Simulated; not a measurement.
# Pd2Cl4, PBE: a self-consistent calculation at fixed positions

Program: an electronic-structure code (development build), plane waves with its own PAW datasets. The cell is strained, with displaced atoms. It was generated, and needn't be a real material.

## Input

Lengths are in Å, energies in eV and positions fractional. Keys for the starting density, mixing and convergence are left out.

```yaml
crystal:
  lattice:
    - [3.835788, 0.008841, 0.007624]
    - [0.007751, 3.373107, -0.009143]
    - [0.02201, -0.030112, 11.066897]
  atoms:
    - { symbol: Pd, position: [0.981562, 0.490939, 0.000622] }
    - { symbol: Pd, position: [0.509053, 0.007865, 0.499791] }
    - { symbol: Cl, position: [0.168627, 0.978808, 0.13507] }
    - { symbol: Cl, position: [0.307239, 0.496427, 0.63407] }
    - { symbol: Cl, position: [0.659465, 0.487211, 0.366099] }
    - { symbol: Cl, position: [0.828693, 0.002848, 0.871109] }
kpoints:
  mp_grid: { grid: [5, 5, 2], shift: [0.5, 0.0, 0.5] }
magnetization:
  spin_polarized: false
scf:
  occupations: { method: fermi_dirac }
  lower_state_search: "off"
hamiltonian:
  pseudopotentials: { kind: paw }
  xc: pbe
basis:
  ecutwfc: 420
```

## Result

- Free energy: -18266.3085 eV per cell, -3044.3847 eV per atom (its zero depends on the PAW datasets)
- Energy extrapolated to zero smearing: -18266.3032 eV per cell
- Valence electrons: 64
- k-points at the start of the run: 25
- Spin: not polarised

Electrons near each atom are the smooth valence density's integral over a sphere (radii in Å: Pd 1.40, Cl 1.28). The spheres may overlap, only waves up to 11 Å⁻¹ are summed, and the values aren't ionic charges.

| Atom | Electrons |
|---|---|
| Pd 1 | 17.36 |
| Pd 2 | 17.31 |
| Cl 3 | 6.21 |
| Cl 4 | 6.20 |
| Cl 5 | 6.25 |
| Cl 6 | 6.27 |

Long-wave Fourier components of the smooth valence density, as its integral over the cell times exp(-iG·r), in electrons:

| h k l | d, Å | Re | Im |
|---|---|---|---|
| 0 0 1 | 11.067 | 0.12 | -0.26 |
| 0 0 2 | 5.533 | 28.9 | -0.05 |
| 1 0 0 | 3.836 | 0.26 | 1.91 |
| 0 0 3 | 3.689 | 0.21 | 0.18 |
| 1 0 1 | 3.629 | 31.5 | 1.61 |
| 1 0 -1 | 3.620 | 31.2 | 0.72 |
| 0 1 0 | 3.373 | -0.02 | -1.31 |
| 0 1 -1 | 3.231 | -14.5 | 0.53 |
| 0 1 1 | 3.222 | -13.9 | 0.41 |
| 1 0 2 | 3.158 | -12.7 | 1.52 |
| 1 0 -2 | 3.147 | 12.7 | 3.19 |
| 0 1 -2 | 2.887 | -0.52 | -1.39 |
| 0 1 2 | 2.873 | 0.85 | -1.03 |
| 0 0 4 | 2.767 | 9.73 | 0.40 |

This state isn't known to be the ground state.
